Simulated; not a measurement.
# Cr4As8Fe4, a composed functional: a self-consistent calculation at fixed positions

Program: an electronic-structure code (development build), plane waves with its own PAW datasets. The cell is a known structure type with other elements put in, at an estimated volume. It was generated, and needn't be a real material.

## Input

Lengths are in Å, energies in eV and positions fractional. Keys for the starting density, mixing and convergence are left out.

```yaml
crystal:
  lattice:
    - [5.60319896, 0.0, 0.0]
    - [0.0, 3.49701782, 0.0]
    - [0.0, 0.0, 12.44978136]
  atoms:
    - { symbol: Cr, position: [0.009, 0.25, 0.1711] }
    - { symbol: Cr, position: [0.491, 0.75, 0.6711] }
    - { symbol: Cr, position: [0.509, 0.25, 0.3289] }
    - { symbol: Cr, position: [0.991, 0.75, 0.8289] }
    - { symbol: As, position: [0.1472, 0.25, 0.6907] }
    - { symbol: As, position: [0.3528, 0.75, 0.1907] }
    - { symbol: As, position: [0.6472, 0.25, 0.8093] }
    - { symbol: As, position: [0.8528, 0.75, 0.3093] }
    - { symbol: Fe, position: [0.0213, 0.25, 0.4128] }
    - { symbol: Fe, position: [0.4787, 0.75, 0.9128] }
    - { symbol: Fe, position: [0.5213, 0.25, 0.0872] }
    - { symbol: Fe, position: [0.9787, 0.75, 0.5872] }
    - { symbol: As, position: [0.195, 0.25, 0.9632] }
    - { symbol: As, position: [0.305, 0.75, 0.4632] }
    - { symbol: As, position: [0.695, 0.25, 0.5368] }
    - { symbol: As, position: [0.805, 0.75, 0.0368] }
kpoints:
  mp_grid: { grid: [3, 5, 2], shift: [0.5, 0.5, 0.0] }
magnetization:
  spin_polarized: false
scf:
  occupations: { method: fermi_dirac }
  lower_state_search: "off"
hamiltonian:
  pseudopotentials: { kind: paw }
  xc:
    exchange: { pbe: { weight: 1.0, kappa: 0.95, mu: 0.2349 } }
    correlation: lda
basis:
  ecutwfc: 420
```

## Result

- Free energy: -70917.1794 eV per cell, -4432.3237 eV per atom (its zero depends on the PAW datasets)
- Energy extrapolated to zero smearing: -70916.8589 eV per cell
- Valence electrons: 240
- k-points at the start of the run: 12
- Spin: not polarised

Electrons near each atom are the smooth valence density's integral over a sphere (radii in Å: Cr 1.40, As 1.40, Fe 1.40). The spheres may overlap, only waves up to 11 Å⁻¹ are summed, and the values aren't ionic charges.

| Atom | Electrons |
|---|---|
| Cr 1 | 13.29 |
| Cr 2 | 13.29 |
| Cr 3 | 13.29 |
| Cr 4 | 13.29 |
| As 5 | 14.33 |
| As 6 | 14.33 |
| As 7 | 14.33 |
| As 8 | 14.33 |
| Fe 9 | 16.03 |
| Fe 10 | 16.03 |
| Fe 11 | 16.03 |
| Fe 12 | 16.03 |
| As 13 | 14.26 |
| As 14 | 14.26 |
| As 15 | 14.26 |
| As 16 | 14.26 |

Long-wave Fourier components of the smooth valence density, as its integral over the cell times exp(-iG·r), in electrons:

| h k l | d, Å | Re | Im |
|---|---|---|---|
| 0 0 2 | 6.225 | 7.91 | 0.00 |
| 1 0 1 | 5.110 | -19.4 | 0.00 |
| 1 0 -1 | 5.110 | -19.4 | 0.00 |
| 1 0 2 | 4.165 | -1.54 | 0.00 |
| 1 0 -2 | 4.165 | 1.54 | 0.00 |
| 0 1 1 | 3.367 | -10.9 | 0.00 |
| 0 1 -1 | 3.367 | 10.9 | 0.00 |
| 1 0 3 | 3.335 | -1.99 | 0.00 |
| 1 0 -3 | 3.335 | -1.99 | 0.00 |
| 0 0 4 | 3.112 | -14.7 | 0.00 |
| 1 1 1 | 2.886 | -20.4 | 0.00 |
| 1 1 -1 | 2.886 | -20.4 | 0.00 |
| 1 -1 1 | 2.886 | 20.4 | 0.00 |
| 1 -1 -1 | 2.886 | 20.4 | 0.00 |

This state isn't known to be the ground state.
